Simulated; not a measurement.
# Ce2Pt, PBE: a self-consistent calculation at fixed positions

Program: an electronic-structure code (development build), plane waves with its own PAW datasets. The cell is a known structure type with other elements put in, then strained and with its atoms displaced. It was generated, and needn't be a real material.

## Input

Lengths are in Å, energies in eV and positions fractional. Keys for the starting density, mixing and convergence are left out.

```yaml
crystal:
  lattice:
    - [-0.085027, 3.869528, 0.022334]
    - [3.953742, -0.085027, 0.042069]
    - [1.865112, 1.855488, -6.517849]
  atoms:
    - { symbol: Ce, position: [0.319068, 0.336349, 0.320386] }
    - { symbol: Ce, position: [0.623852, 0.663794, 0.715616] }
    - { symbol: Pt, position: [0.027862, 0.002067, 0.990951] }
kpoints:
  mp_grid: { grid: [5, 5, 3], shift: [0.0, 0.5, 0.0] }
magnetization:
  spin_polarized: true
scf:
  occupations: { method: fermi_dirac }
hamiltonian:
  pseudopotentials: { kind: paw }
  xc: pbe
basis:
  ecutwfc: 420
```

## Result

- Free energy: -25675.0112 eV per cell, -8558.3371 eV per atom (its zero depends on the PAW datasets)
- Energy extrapolated to zero smearing: -25674.7708 eV per cell
- Valence electrons: 42
- k-points at the start of the run: 38
- Spin: collinear
- Total spin moment of the cell: about 3.2 μB

Electrons near each atom are the smooth valence density's integral over a sphere (radii in Å: Ce 1.40, Pt 1.40). The spheres may overlap, only waves up to 11 Å⁻¹ are summed, and the values aren't ionic charges. The spin moments are the program's own, from other spheres that don't overlap.

| Atom | Electrons | Spin moment, μB |
|---|---|---|
| Ce 1 | 9.25 | 1.27 |
| Ce 2 | 9.26 | 1.10 |
| Pt 3 | 16.73 | 0.00 |

Long-wave Fourier components of the smooth valence density, as its integral over the cell times exp(-iG·r), in electrons:

| h k l | d, Å | Re | Im |
|---|---|---|---|
| 0 0 1 | 6.549 | 10.0 | 1.63 |
| 0 1 0 | 3.805 | 6.60 | -0.15 |
| 0 1 1 | 3.760 | 5.03 | 1.48 |
| 1 0 0 | 3.721 | 5.76 | -3.53 |
| 1 0 1 | 3.696 | 5.62 | -2.03 |
| 0 0 2 | 3.274 | 3.63 | 3.23 |
| 0 1 -1 | 2.961 | 19.3 | 0.23 |
| 1 0 -1 | 2.912 | 18.2 | -0.05 |
| 0 1 2 | 2.898 | 18.2 | -0.73 |
| 1 0 2 | 2.877 | 18.5 | -1.02 |
| 1 -1 0 | 2.825 | 18.1 | -0.20 |
| 1 1 1 | 2.705 | 17.2 | -0.78 |
| 1 -1 1 | 2.601 | 6.48 | -1.17 |
| 1 -1 -1 | 2.588 | 7.28 | -2.52 |

This state isn't known to be the ground state. An open f shell has many self-consistent states, and a run often ends in a higher one.
